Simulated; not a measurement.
# I2O4Sr2Bi2, a composed functional: a self-consistent calculation at fixed positions

Program: an electronic-structure code (development build), plane waves with its own PAW datasets. The cell is strained, with displaced atoms. It was generated, and needn't be a real material.

## Input

Lengths are in Å, energies in eV and positions fractional. Keys for the starting density, mixing and convergence are left out.

```yaml
crystal:
  lattice:
    - [5.731886, -0.005269, 0.0505]
    - [2.872015, -6.716956, 0.00391]
    - [-0.04933, -0.018089, -5.610577]
  atoms:
    - { symbol: I, position: [0.738034, 0.50971, 0.722616] }
    - { symbol: I, position: [0.219033, 0.52054, 0.295949] }
    - { symbol: O, position: [0.242711, 0.004078, 0.004279] }
    - { symbol: O, position: [0.747398, 0.028913, 0.487843] }
    - { symbol: O, position: [0.765603, 0.005487, 0.057228] }
    - { symbol: O, position: [0.194761, 0.036815, 0.476793] }
    - { symbol: Sr, position: [0.467875, 0.162366, 0.724513] }
    - { symbol: Sr, position: [0.641916, 0.793663, 0.204359] }
    - { symbol: Bi, position: [0.11925, 0.829189, 0.782085] }
    - { symbol: Bi, position: [0.946484, 0.127564, 0.266919] }
kpoints:
  mp_grid: { grid: [4, 3, 3], shift: [0.0, 0.5, 0.5] }
magnetization:
  spin_polarized: false
scf:
  occupations: { method: fermi_dirac }
  lower_state_search: "off"
hamiltonian:
  pseudopotentials: { kind: paw }
  xc: { exchange: b88, correlation: pbe }
total_charge: 2
basis:
  ecutwfc: 420
```

## Result

- Free energy: -49361.1506 eV per cell, -4936.1151 eV per atom (its zero depends on the PAW datasets)
- Energy extrapolated to zero smearing: -49361.0899 eV per cell
- Valence electrons: 106
- k-points at the start of the run: 19
- Spin: not polarised

Electrons near each atom are the smooth valence density's integral over a sphere (radii in Å: I 1.40, O 0.95, Sr 1.40, Bi 1.40). The spheres may overlap, only waves up to 11 Å⁻¹ are summed, and the values aren't ionic charges.

| Atom | Electrons |
|---|---|
| I 1 | 15.00 |
| I 2 | 15.00 |
| O 3 | 5.66 |
| O 4 | 5.74 |
| O 5 | 5.72 |
| O 6 | 5.83 |
| Sr 7 | 8.27 |
| Sr 8 | 8.18 |
| Bi 9 | 12.57 |
| Bi 10 | 13.57 |

Long-wave Fourier components of the smooth valence density, as its integral over the cell times exp(-iG·r), in electrons:

| h k l | d, Å | Re | Im |
|---|---|---|---|
| 0 1 0 | 6.714 | 14.1 | 3.08 |
| 0 0 1 | 5.610 | -4.80 | -2.94 |
| 1 1 0 | 5.275 | 11.2 | 0.97 |
| 1 0 0 | 5.268 | 11.8 | 0.73 |
| 0 1 1 | 4.319 | 1.62 | 2.28 |
| 0 1 -1 | 4.291 | 10.3 | 10.7 |
| 1 0 -1 | 3.876 | 5.58 | 8.31 |
| 1 1 -1 | 3.869 | -11.4 | -4.39 |
| 1 1 1 | 3.817 | 10.4 | 0.13 |
| 1 0 1 | 3.805 | -7.80 | -7.34 |
| 1 2 0 | 3.531 | 8.06 | -0.04 |
| 1 -1 0 | 3.525 | 3.08 | -1.10 |
| 0 2 0 | 3.357 | 28.1 | -12.2 |
| 1 -1 -1 | 3.006 | -42.9 | 2.78 |

This state isn't known to be the ground state.
